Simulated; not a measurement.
# As2Cs2H4O8, r2SCAN: a self-consistent calculation at fixed positions

Program: an electronic-structure code (development build), plane waves with its own PAW datasets. The cell is a known structure type with other elements put in, at an estimated volume, with no exact symmetry. It was generated, and needn't be a real material.

## Input

Lengths are in Å, energies in eV and positions fractional. Keys for the starting density, mixing and convergence are left out.

```yaml
crystal:
  lattice:
    - [0.02865512, 5.46747616, 3.79541945]
    - [-0.03029086, -5.52284705, 3.87353643]
    - [5.56950817, 0.0582547, -3.83567508]
  atoms:
    - { symbol: As, position: [0.016936, 0.016062, 0.024136] }
    - { symbol: As, position: [0.737572, 0.251274, 0.497831] }
    - { symbol: Cs, position: [0.489518, 0.494824, 0.016948] }
    - { symbol: Cs, position: [0.236837, 0.737026, 0.476227] }
    - { symbol: H, position: [0.002943, 0.649292, 0.917188] }
    - { symbol: H, position: [0.724131, 0.10129, 0.101371] }
    - { symbol: H, position: [0.850526, 0.975912, 0.591419] }
    - { symbol: H, position: [0.394723, 0.264792, 0.428464] }
    - { symbol: O, position: [0.221864, 0.264329, 0.227816] }
    - { symbol: O, position: [0.042555, 0.971251, 0.767637] }
    - { symbol: O, position: [0.734475, 0.292287, 0.271129] }
    - { symbol: O, position: [0.039877, 0.460591, 0.74348] }
    - { symbol: O, position: [0.034608, 0.777997, 0.051427] }
    - { symbol: O, position: [0.738274, 0.952472, 0.936532] }
    - { symbol: O, position: [0.708113, 0.977556, 0.42782] }
    - { symbol: O, position: [0.529729, 0.261099, 0.567095] }
kpoints:
  mp_grid: { grid: [4, 4, 3], shift: [0.0, 0.0, 0.0] }
magnetization:
  spin_polarized: false
scf:
  occupations: { method: methfessel_paxton, width: 0.017 }
  lower_state_search: "off"
hamiltonian:
  pseudopotentials: { kind: paw }
  xc: r2scan
basis:
  ecutwfc: 500
```

## Result

- Free energy: -25713.1433 eV per cell, -1607.0715 eV per atom (its zero depends on the PAW datasets)
- Energy extrapolated to zero smearing: -25713.1433 eV per cell
- Valence electrons: 100
- k-points at the start of the run: 26
- Spin: not polarised

Electrons near each atom are the smooth valence density's integral over a sphere (radii in Å: As 1.40, Cs 1.40, H 0.66, O 0.95). The spheres may overlap, only waves up to 11 Å⁻¹ are summed, and the values aren't ionic charges.

| Atom | Electrons |
|---|---|
| As 1 | 17.82 |
| As 2 | 17.15 |
| Cs 3 | 6.72 |
| Cs 4 | 6.71 |
| H 5 | 1.20 |
| H 6 | 0.63 |
| H 7 | 0.64 |
| H 8 | 0.82 |
| O 9 | 6.07 |
| O 10 | 5.77 |
| O 11 | 5.86 |
| O 12 | 5.71 |
| O 13 | 6.05 |
| O 14 | 5.92 |
| O 15 | 5.89 |
| O 16 | 6.00 |

Long-wave Fourier components of the smooth valence density, as its integral over the cell times exp(-iG·r), in electrons:

| h k l | d, Å | Re | Im |
|---|---|---|---|
| 0 0 1 | 5.568 | 0.65 | -3.23 |
| 0 1 -1 | 5.519 | 15.8 | 17.1 |
| 1 -1 0 | 5.495 | 0.04 | -1.38 |
| 0 1 0 | 5.489 | 16.2 | -17.4 |
| 1 0 0 | 5.462 | 16.0 | 13.5 |
| 1 0 -1 | 5.434 | 17.8 | -17.8 |
| 1 -1 1 | 3.933 | 34.2 | 0.12 |
| 1 -1 -1 | 3.890 | 33.9 | 1.50 |
| 1 1 -1 | 3.834 | 1.22 | -0.31 |
| 0 1 -2 | 3.212 | 18.0 | -1.21 |
| 1 0 1 | 3.200 | 18.8 | -5.19 |
| 1 -2 1 | 3.194 | 4.51 | 17.2 |
| 0 1 1 | 3.193 | 2.30 | 15.5 |
| 1 0 -2 | 3.183 | 3.87 | 16.5 |

This state isn't known to be the ground state.
